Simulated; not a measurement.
# YCOBr, HSE06: a self-consistent calculation at fixed positions

Program: an electronic-structure code (development build), plane waves with its own PAW datasets. The system is an isolated atom, molecule or cluster in a periodic box.

## Input

Lengths are in Å, energies in eV and positions fractional. Keys for the starting density, mixing and convergence are left out.

```yaml
crystal:
  lattice:
    - [10.467034, 0.0, 0.0]
    - [0.0, 14.379522, 0.0]
    - [0.0, 0.0, 11.32741]
  atoms:
    - { symbol: "Y", position: [0.445621846, 0.589065289, 0.40827641] }
    - { symbol: C, position: [0.441836169, 0.396150842, 0.44201146] }
    - { symbol: O, position: [0.454892514, 0.321618084, 0.446447269] }
    - { symbol: Br, position: [0.558163831, 0.678381916, 0.59172359] }
kpoints:
  mp_grid: { grid: [1, 1, 1], shift: [0, 0, 0] }
magnetization:
  spin_polarized: true
scf:
  occupations: { method: fermi_dirac, width: 0.0413 }
hamiltonian:
  pseudopotentials: { kind: paw }
  xc: hse06
total_charge: -1
basis:
  ecutwfc: 420
```

## Result

- Free energy: -7453.9094 eV per cell, -1863.4774 eV per atom (its zero depends on the PAW datasets)
- Energy extrapolated to zero smearing: -7453.9094 eV per cell
- Valence electrons: 29
- k-points at the start of the run: 1
- Spin: collinear
- Total spin moment of the cell: about 1.0 μB

Electrons near each atom are the smooth valence density's integral over a sphere (radii in Å: Y 1.40, C 1.06, O 0.95, Br 1.40). The spheres may overlap, only waves up to 11 Å⁻¹ are summed, and the values aren't ionic charges. The spin moments are the program's own, from other spheres that don't overlap.

| Atom | Electrons | Spin moment, μB |
|---|---|---|
| Y 1 | 8.68 | 0.25 |
| C 2 | 5.10 | 0.03 |
| O 3 | 6.15 | 0.06 |
| Br 4 | 6.10 | -0.01 |

Long-wave Fourier components of the smooth valence density, as its integral over the cell times exp(-iG·r), in electrons:

| h k l | d, Å | Re | Im |
|---|---|---|---|
| 0 1 0 | 14.380 | -17.9 | 4.41 |
| 0 0 1 | 11.327 | -23.6 | -5.40 |
| 1 0 0 | 10.467 | -25.2 | -4.09 |
| 0 1 1 | 8.898 | 11.7 | 2.75 |
| 0 1 -1 | 8.898 | 17.4 | -7.20 |
| 1 1 0 | 8.463 | 13.0 | 0.30 |
| 1 -1 0 | 8.463 | 18.1 | 6.75 |
| 1 0 1 | 7.688 | 16.8 | 8.26 |
| 1 0 -1 | 7.688 | 24.7 | -1.19 |
| 0 2 0 | 7.190 | -2.45 | -5.39 |
| 1 1 1 | 6.779 | -5.28 | -7.13 |
| 1 1 -1 | 6.779 | -15.5 | 4.14 |
| 1 -1 1 | 6.779 | -15.3 | -7.56 |
| 1 -1 -1 | 6.779 | -14.9 | -1.44 |

This state isn't known to be the ground state.
